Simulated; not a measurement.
# GaAs, PBE0: a self-consistent calculation at fixed positions

Program: an electronic-structure code (development build), plane waves with its own PAW datasets. The cell matches entry 9008845 of the Crystallography Open Database, at 0.971 times its volume per atom.

## Input

Lengths are in Å, energies in eV and positions fractional. Keys for the starting density, mixing and convergence are left out.

```yaml
crystal:
  lattice:
    - [0.0, 2.799258, 2.799258]
    - [2.799258, 0.0, 2.799258]
    - [2.799258, 2.799258, 0.0]
  atoms:
    - { symbol: Ga, position: [0.0, 0.0, 0.0] }
    - { symbol: As, position: [0.25, 0.25, 0.25] }
kpoints:
  mp_grid: { grid: [3, 3, 3], shift: [0, 0, 0] }
magnetization:
  spin_polarized: false
scf:
  occupations: { method: fermi_dirac }
hamiltonian:
  pseudopotentials: { kind: paw }
  xc: pbe0
basis:
  ecutwfc: 420
```

## Result

The hybrid ran on the mesh above. Its free energy and density were then corrected to a 6×6×6 mesh, by adding the change that a PBE run showed between the two meshes.

- Free energy: -8641.6206 eV per cell, -4320.8103 eV per atom (its zero depends on the PAW datasets)
- Valence electrons: 28
- k-points at the start of the run: 4
- Spin: not polarised

Electrons near each atom are the smooth valence density's integral over a sphere (radii in Å: Ga 1.40, As 1.40). The spheres may overlap, only waves up to 11 Å⁻¹ are summed, and the values aren't ionic charges.

| Atom | Electrons |
|---|---|
| Ga 1 | 12.20 |
| As 2 | 14.32 |

Long-wave Fourier components of the smooth valence density, as its integral over the cell times exp(-iG·r), in electrons:

| h k l | d, Å | Re | Im |
|---|---|---|---|
| 0 0 1 | 3.232 | 9.43 | -10.6 |
| 0 1 0 | 3.232 | 9.43 | -10.6 |
| 1 0 0 | 3.232 | 9.43 | -10.6 |
| 1 1 1 | 3.232 | 9.43 | 10.6 |
| 0 1 1 | 2.799 | -0.88 | 0.00 |
| 1 0 1 | 2.799 | -0.88 | 0.00 |
| 1 1 0 | 2.799 | -0.88 | 0.00 |
| 0 1 -1 | 1.979 | 13.9 | 0.00 |
| 1 0 -1 | 1.979 | 13.9 | 0.00 |
| 1 1 2 | 1.979 | 13.9 | 0.00 |
| 1 2 1 | 1.979 | 13.9 | 0.00 |
| 1 -1 0 | 1.979 | 13.9 | 0.00 |
| 2 1 1 | 1.979 | 13.9 | 0.00 |
| 0 1 2 | 1.688 | 5.98 | 5.84 |

This state isn't known to be the ground state.
